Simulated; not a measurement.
# I6Cs, PBE: a self-consistent calculation at fixed positions

Program: an electronic-structure code (development build), plane waves with its own PAW datasets. The system is an isolated atom, molecule or cluster in a periodic box.

## Input

Lengths are in Å, energies in eV and positions fractional. Keys for the starting density, mixing and convergence are left out.

```yaml
crystal:
  lattice:
    - [16.005162, 0.0, 0.0]
    - [0.0, 16.707996, 0.0]
    - [0.0, 0.0, 14.580148]
  atoms:
    - { symbol: I, position: [0.482754844, 0.279502167, 0.636858393] }
    - { symbol: I, position: [0.291775944, 0.450100974, 0.67970688] }
    - { symbol: I, position: [0.694206009, 0.319487053, 0.465356194] }
    - { symbol: I, position: [0.708224056, 0.541159771, 0.32029312] }
    - { symbol: Cs, position: [0.497324971, 0.504869532, 0.504260292] }
    - { symbol: I, position: [0.301063982, 0.671102456, 0.532943766] }
    - { symbol: I, position: [0.508949864, 0.720497833, 0.356927327] }
kpoints:
  mp_grid: { grid: [1, 1, 1], shift: [0.0, 0.0, 0.0] }
magnetization:
  spin_polarized: false
scf:
  occupations: { method: fermi_dirac }
  lower_state_search: "off"
hamiltonian:
  pseudopotentials: { kind: paw }
  xc: pbe
basis:
  ecutwfc: 420
```

## Result

- Free energy: -50746.2108 eV per cell, -7249.4587 eV per atom (its zero depends on the PAW datasets)
- Energy extrapolated to zero smearing: -50745.7456 eV per cell
- Valence electrons: 111
- k-points at the start of the run: 1
- Spin: not polarised

Electrons near each atom are the smooth valence density's integral over a sphere (radii in Å: I 1.40, Cs 1.40). The spheres may overlap, only waves up to 11 Å⁻¹ are summed, and the values aren't ionic charges.

| Atom | Electrons |
|---|---|
| I 1 | 14.90 |
| I 2 | 14.90 |
| I 3 | 14.90 |
| I 4 | 14.91 |
| Cs 5 | 6.66 |
| I 6 | 14.91 |
| I 7 | 14.91 |

Long-wave Fourier components of the smooth valence density, as its integral over the cell times exp(-iG·r), in electrons:

| h k l | d, Å | Re | Im |
|---|---|---|---|
| 0 1 0 | 16.708 | -61.5 | -1.06 |
| 1 0 0 | 16.005 | -61.1 | -1.18 |
| 0 0 1 | 14.580 | -76.0 | -0.38 |
| 1 1 0 | 11.558 | 42.9 | 1.39 |
| 1 -1 0 | 11.558 | 10.8 | 0.47 |
| 0 1 1 | 10.986 | 66.1 | 0.98 |
| 0 1 -1 | 10.986 | 12.5 | 0.99 |
| 1 0 1 | 10.778 | 79.4 | 1.32 |
| 1 0 -1 | 10.778 | 5.60 | 0.50 |
| 1 1 1 | 9.057 | -94.1 | -3.26 |
| 1 1 -1 | 9.057 | 14.0 | -0.32 |
| 1 -1 1 | 9.057 | -4.10 | 1.37 |
| 1 -1 -1 | 9.057 | 7.40 | -1.76 |
| 0 2 0 | 8.354 | -14.3 | -0.10 |

This state isn't known to be the ground state.
